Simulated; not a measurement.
# SeO2H2, a composed functional: a self-consistent calculation at fixed positions

Program: an electronic-structure code (development build), plane waves with its own PAW datasets. The cell is a known structure type with other elements put in, then strained and with its atoms displaced. It was generated, and needn't be a real material.

## Input

Lengths are in Å, energies in eV and positions fractional. Keys for the starting density, mixing and convergence are left out.

```yaml
crystal:
  lattice:
    - [1.614597, 3.05727, -0.04686]
    - [-3.341398, 0.064775, 0.03391]
    - [-0.051355, -0.052295, 5.001012]
  atoms:
    - { symbol: Se, position: [0.997691, 0.993803, 0.003073] }
    - { symbol: O, position: [0.6602, 0.328152, 0.21286] }
    - { symbol: O, position: [0.327654, 0.670403, 0.769496] }
    - { symbol: H, position: [0.66173, 0.328535, 0.414529] }
    - { symbol: H, position: [0.337566, 0.665868, 0.604419] }
kpoints:
  mp_grid: { grid: [4, 4, 2], shift: [0, 0, 0] }
magnetization:
  spin_polarized: false
scf:
  occupations: { method: fermi_dirac, width: 0.0378 }
hamiltonian:
  pseudopotentials: { kind: paw }
  xc:
    exchange: pbe
    correlation: pbe
    exx: [{ coeff: 0.23, omega: 1.12 }, { coeff: 0.032 }]
basis:
  ecutwfc: 420
```

## Result

The hybrid ran on the mesh above. Its free energy and density were then corrected to a 6×6×4 mesh, by adding the change that a PBE run showed between the two meshes.

- Free energy: -6630.2954 eV per cell, -1326.0591 eV per atom (its zero depends on the PAW datasets)
- Valence electrons: 30
- k-points at the start of the run: 20
- Spin: not polarised

Electrons near each atom are the smooth valence density's integral over a sphere (radii in Å: Se 1.40, O 0.95, H 0.66). The spheres may overlap, only waves up to 11 Å⁻¹ are summed, and the values aren't ionic charges.

| Atom | Electrons |
|---|---|
| Se 1 | 14.66 |
| O 2 | 5.72 |
| O 3 | 5.91 |
| H 4 | 0.95 |
| H 5 | 1.50 |

Long-wave Fourier components of the smooth valence density, as its integral over the cell times exp(-iG·r), in electrons:

| h k l | d, Å | Re | Im |
|---|---|---|---|
| 0 0 1 | 5.000 | 14.2 | -0.03 |
| 1 0 0 | 3.087 | 5.89 | -0.08 |
| 0 1 0 | 2.985 | 6.03 | 0.45 |
| 1 -1 0 | 2.892 | 5.52 | -0.33 |
| 1 0 -1 | 2.652 | 2.19 | 0.51 |
| 1 0 1 | 2.603 | 16.6 | 0.45 |
| 0 1 1 | 2.573 | 2.02 | -0.30 |
| 0 1 -1 | 2.553 | 16.5 | 0.33 |
| 1 -1 -1 | 2.534 | 16.3 | -0.10 |
| 0 0 2 | 2.500 | 2.20 | -1.20 |
| 1 -1 1 | 2.474 | 2.10 | -1.07 |
| 1 0 -2 | 1.963 | 9.09 | 0.41 |
| 0 1 2 | 1.925 | 8.71 | 0.02 |
| 1 0 2 | 1.923 | 11.1 | 0.59 |

This state isn't known to be the ground state.
